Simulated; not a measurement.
# Nb4P3S4, PBE: a self-consistent calculation at fixed positions

Program: an electronic-structure code (development build), plane waves with its own PAW datasets. The cell is a crystal's, with a point defect. It was generated, and needn't be a real material.

## Input

Lengths are in Å, energies in eV and positions fractional. Keys for the starting density, mixing and convergence are left out.

```yaml
crystal:
  lattice:
    - [0.012464, 0.041228, 4.569409]
    - [6.657719, 0.098786, 0.018139]
    - [1.743536, 5.787035, -2.228341]
  atoms:
    - { symbol: Nb, position: [0.605868, 0.4346, 0.193592] }
    - { symbol: Nb, position: [0.587896, 0.961074, 0.234243] }
    - { symbol: Nb, position: [0.27902, 0.030353, 0.719409] }
    - { symbol: Nb, position: [0.421629, 0.606635, 0.731052] }
    - { symbol: P, position: [0.246244, 0.756307, 0.051989] }
    - { symbol: P, position: [0.73702, 0.249526, 0.001711] }
    - { symbol: P, position: [0.815782, 0.742212, 0.020134] }
    - { symbol: S, position: [0.221285, 0.36913, 0.43939] }
    - { symbol: S, position: [0.163361, 0.841933, 0.427002] }
    - { symbol: S, position: [0.795524, 0.166516, 0.581242] }
    - { symbol: S, position: [0.692845, 0.623022, 0.500651] }
kpoints:
  mp_grid: { grid: [4, 3, 3], shift: [0.0, 0.0, 0.5] }
magnetization:
  spin_polarized: false
scf:
  occupations: { method: fermi_dirac }
  lower_state_search: "off"
hamiltonian:
  pseudopotentials: { kind: paw }
  xc: pbe
basis:
  ecutwfc: 420
```

## Result

- Free energy: -24084.6766 eV per cell, -2189.5161 eV per atom (its zero depends on the PAW datasets)
- Energy extrapolated to zero smearing: -24084.5829 eV per cell
- Valence electrons: 91
- k-points at the start of the run: 19
- Spin: not polarised

Electrons near each atom are the smooth valence density's integral over a sphere (radii in Å: Nb 1.40, P 1.39, S 1.32). The spheres may overlap, only waves up to 11 Å⁻¹ are summed, and the values aren't ionic charges.

| Atom | Electrons |
|---|---|
| Nb 1 | 11.94 |
| Nb 2 | 11.76 |
| Nb 3 | 11.76 |
| Nb 4 | 12.05 |
| P 5 | 5.58 |
| P 6 | 5.02 |
| P 7 | 5.30 |
| S 8 | 5.49 |
| S 9 | 5.94 |
| S 10 | 5.69 |
| S 11 | 5.78 |

Long-wave Fourier components of the smooth valence density, as its integral over the cell times exp(-iG·r), in electrons:

| h k l | d, Å | Re | Im |
|---|---|---|---|
| 0 1 0 | 6.346 | 0.96 | 6.68 |
| 0 0 1 | 5.780 | -5.00 | -2.82 |
| 0 1 1 | 5.112 | -3.27 | 3.62 |
| 1 0 0 | 4.275 | -21.3 | 0.23 |
| 1 0 -1 | 4.223 | -20.9 | 3.16 |
| 0 1 -1 | 3.746 | 0.70 | -0.53 |
| 1 1 0 | 3.745 | 10.8 | -8.55 |
| 1 -1 -1 | 3.710 | -1.89 | -8.04 |
| 1 -1 0 | 3.375 | 0.13 | -2.55 |
| 1 1 -1 | 3.349 | -7.12 | -2.89 |
| 0 2 1 | 3.223 | 19.1 | 1.66 |
| 0 2 0 | 3.173 | 10.8 | -0.93 |
| 0 1 2 | 2.994 | -6.16 | -0.30 |
| 1 0 1 | 2.972 | 11.2 | 8.13 |

This state isn't known to be the ground state.
